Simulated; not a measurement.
# CdK4Ag2, r2SCAN0: a self-consistent calculation at fixed positions

Program: an electronic-structure code (development build), plane waves with its own PAW datasets. The cell is a known structure type with other elements put in, then strained and with its atoms displaced. It was generated, and needn't be a real material.

## Input

Lengths are in Å, energies in eV and positions fractional. Keys for the starting density, mixing and convergence are left out.

```yaml
crystal:
  lattice:
    - [3.30527, 5.609198, -0.025981]
    - [-3.286163, 5.598166, 0.044603]
    - [-3.404286, 1.879397, 10.787315]
  atoms:
    - { symbol: Cd, position: [0.989926, 0.001338, 0.998837] }
    - { symbol: K, position: [0.394971, 0.228416, 0.166548] }
    - { symbol: K, position: [0.626091, 0.772172, 0.825454] }
    - { symbol: Ag, position: [0.098334, 0.808094, 0.267956] }
    - { symbol: Ag, position: [0.917743, 0.181146, 0.734453] }
    - { symbol: K, position: [0.213455, 0.594613, 0.618526] }
    - { symbol: K, position: [0.793023, 0.43013, 0.375354] }
kpoints:
  mp_grid: { grid: [2, 2, 1], shift: [0, 0, 0] }
magnetization:
  spin_polarized: false
scf:
  occupations: { method: gaussian, width: 0.0981 }
hamiltonian:
  pseudopotentials: { kind: paw }
  xc: r2scan0
basis:
  ecutwfc: 500
```

## Result

The hybrid ran on the mesh above. Its free energy and density were then corrected to a 3×4×2 mesh, by adding the change that an r2SCAN run showed between the two meshes.

- Free energy: -29643.1779 eV per cell, -4234.7397 eV per atom (its zero depends on the PAW datasets)
- Valence electrons: 94
- k-points at the start of the run: 4
- Spin: not polarised

Electrons near each atom are the smooth valence density's integral over a sphere (radii in Å: Cd 1.40, K 1.40, Ag 1.40). The spheres may overlap, only waves up to 11 Å⁻¹ are summed, and the values aren't ionic charges.

| Atom | Electrons |
|---|---|
| Cd 1 | 18.63 |
| K 2 | 7.79 |
| K 3 | 7.79 |
| Ag 4 | 17.96 |
| Ag 5 | 17.96 |
| K 6 | 7.79 |
| K 7 | 7.79 |

Long-wave Fourier components of the smooth valence density, as its integral over the cell times exp(-iG·r), in electrons:

| h k l | d, Å | Re | Im |
|---|---|---|---|
| 0 0 1 | 10.747 | 11.4 | 0.14 |
| 0 1 1 | 5.606 | 39.7 | 0.25 |
| 1 0 0 | 5.587 | 38.9 | 0.32 |
| 1 1 0 | 5.518 | 38.1 | 0.88 |
| 1 0 -1 | 5.393 | 23.5 | 0.53 |
| 0 0 2 | 5.373 | -22.1 | 0.39 |
| 0 1 0 | 5.318 | 19.9 | 1.24 |
| 1 1 1 | 5.298 | 24.1 | 1.52 |
| 0 1 2 | 4.683 | -7.71 | -1.07 |
| 1 0 1 | 4.612 | -9.22 | 2.85 |
| 1 1 -1 | 4.594 | -10.3 | 1.40 |
| 1 0 -2 | 4.302 | 11.9 | -0.34 |
| 1 1 2 | 4.237 | 12.2 | 1.07 |
| 0 1 -1 | 4.218 | 10.7 | -2.98 |

This state isn't known to be the ground state.
